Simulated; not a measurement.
# Se6Na4, revPBE: a self-consistent calculation at fixed positions

Program: an electronic-structure code (development build), plane waves with its own PAW datasets. The cell is disordered. It was generated, and needn't be a real material.

## Input

Lengths are in Å, energies in eV and positions fractional. Keys for the starting density, mixing and convergence are left out.

```yaml
crystal:
  lattice:
    - [6.597203, 1.067752, -0.505604]
    - [-0.295157, 5.673059, 1.147735]
    - [0.258561, 0.2382, 7.271074]
  atoms:
    - { symbol: Se, position: [0.491154, 0.67222, 0.596265] }
    - { symbol: Se, position: [0.929644, 0.308161, 0.296134] }
    - { symbol: Se, position: [0.03288, 0.266138, 0.676862] }
    - { symbol: Se, position: [0.622901, 0.81147, 0.23888] }
    - { symbol: Na, position: [0.495926, 0.244156, 0.411677] }
    - { symbol: Na, position: [0.827207, 0.688919, 0.892424] }
    - { symbol: Na, position: [0.16067, 0.895364, 0.165786] }
    - { symbol: Na, position: [0.30498, 0.440669, 0.962746] }
    - { symbol: Se, position: [0.741616, 0.177297, 0.967171] }
    - { symbol: Se, position: [0.418769, 0.993072, 0.819301] }
kpoints:
  mp_grid: { grid: [3, 3, 3], shift: [0.0, 0.0, 0.5] }
magnetization:
  spin_polarized: false
scf:
  occupations: { method: gaussian, width: 0.0498 }
  lower_state_search: "off"
hamiltonian:
  pseudopotentials: { kind: paw }
  xc: revpbe
basis:
  ecutwfc: 420
```

## Result

- Free energy: -38797.0890 eV per cell, -3879.7089 eV per atom (its zero depends on the PAW datasets)
- Energy extrapolated to zero smearing: -38797.0880 eV per cell
- Valence electrons: 132
- k-points at the start of the run: 14
- Spin: not polarised

Electrons near each atom are the smooth valence density's integral over a sphere (radii in Å: Se 1.40, Na 1.40). The spheres may overlap, only waves up to 11 Å⁻¹ are summed, and the values aren't ionic charges.

| Atom | Electrons |
|---|---|
| Se 1 | 14.82 |
| Se 2 | 14.79 |
| Se 3 | 14.71 |
| Se 4 | 14.82 |
| Na 5 | 8.19 |
| Na 6 | 8.23 |
| Na 7 | 8.20 |
| Na 8 | 8.21 |
| Se 9 | 14.81 |
| Se 10 | 14.81 |

Long-wave Fourier components of the smooth valence density, as its integral over the cell times exp(-iG·r), in electrons:

| h k l | d, Å | Re | Im |
|---|---|---|---|
| 0 0 1 | 7.076 | 10.2 | 4.74 |
| 1 0 0 | 6.663 | -13.8 | 12.6 |
| 0 1 0 | 5.614 | 8.79 | -12.3 |
| 0 1 1 | 5.000 | 16.9 | -0.14 |
| 1 0 -1 | 4.997 | -8.94 | 13.4 |
| 1 0 1 | 4.717 | 17.0 | -0.17 |
| 1 1 0 | 4.526 | -9.11 | -30.1 |
| 1 1 1 | 4.098 | 3.44 | 14.2 |
| 1 -1 0 | 4.093 | -12.0 | 29.6 |
| 0 1 -1 | 3.971 | 8.25 | 1.68 |
| 1 -1 -1 | 3.907 | -8.45 | -11.1 |
| 1 1 -1 | 3.579 | -4.30 | 26.2 |
| 0 0 2 | 3.538 | -14.3 | 8.28 |
| 0 1 2 | 3.367 | 2.88 | -2.54 |

This state isn't known to be the ground state.
